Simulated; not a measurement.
# Lu4Tl2, a composed functional: a self-consistent calculation at fixed positions

Program: an electronic-structure code (development build), plane waves with its own PAW datasets. The cell is a known structure type with other elements put in, at an estimated volume. It was generated, and needn't be a real material.

## Input

Lengths are in Å, energies in eV and positions fractional. Keys for the starting density, mixing and convergence are left out.

```yaml
crystal:
  lattice:
    - [5.282442, 0.0, 0.0]
    - [-2.641221, 4.574731, 0.0]
    - [0.0, 0.0, 6.581245]
  atoms:
    - { symbol: Lu, position: [0.3333, 0.6667, 0.75] }
    - { symbol: Lu, position: [0.6666, 0.3333, 0.25] }
    - { symbol: Tl, position: [0.3333, 0.6667, 0.25] }
    - { symbol: Tl, position: [0.6666, 0.3333, 0.75] }
    - { symbol: Lu, position: [0.0, 0.0, 0.0] }
    - { symbol: Lu, position: [0.0, 0.0, 0.5] }
kpoints:
  mp_grid: { grid: [2, 2, 2], shift: [0, 0, 0] }
magnetization:
  spin_polarized: false
scf:
  occupations: { method: fermi_dirac }
hamiltonian:
  pseudopotentials: { kind: paw }
  xc:
    exchange: pbe
    correlation: pbe
    exx: { coeff: 0.236, omega: 0.1 }
basis:
  ecutwfc: 420
```

## Result

The hybrid ran on the mesh above. Its free energy and density were then corrected to a 4×4×3 mesh, by adding the change that a PBE run showed between the two meshes.

- Free energy: -81825.4548 eV per cell, -13637.5758 eV per atom (its zero depends on the PAW datasets)
- Valence electrons: 126
- k-points at the start of the run: 6
- Spin: not polarised

Electrons near each atom are the smooth valence density's integral over a sphere (radii in Å: Lu 1.40, Tl 1.40). The spheres may overlap, only waves up to 11 Å⁻¹ are summed, and the values aren't ionic charges.

| Atom | Electrons |
|---|---|
| Lu 1 | 22.79 |
| Lu 2 | 22.79 |
| Tl 3 | 11.46 |
| Tl 4 | 11.46 |
| Lu 5 | 22.79 |
| Lu 6 | 22.79 |

Long-wave Fourier components of the smooth valence density, as its integral over the cell times exp(-iG·r), in electrons:

| h k l | d, Å | Re | Im |
|---|---|---|---|
| 0 1 0 | 4.575 | 11.0 | 0.00 |
| 1 0 0 | 4.575 | 11.0 | -0.01 |
| 1 -1 0 | 4.575 | 11.0 | -0.01 |
| 0 1 1 | 3.756 | -18.4 | 0.00 |
| 0 1 -1 | 3.756 | 18.4 | 0.00 |
| 1 0 1 | 3.756 | 18.4 | 0.01 |
| 1 0 -1 | 3.756 | -18.4 | -0.01 |
| 1 -1 1 | 3.756 | -18.4 | -0.01 |
| 1 -1 -1 | 3.756 | 18.4 | 0.01 |
| 0 0 2 | 3.291 | -15.4 | 0.00 |
| 0 1 2 | 2.671 | 53.7 | 0.00 |
| 0 1 -2 | 2.671 | 53.7 | 0.00 |
| 1 0 2 | 2.671 | 53.7 | 0.01 |
| 1 0 -2 | 2.671 | 53.7 | 0.01 |

This state isn't known to be the ground state.
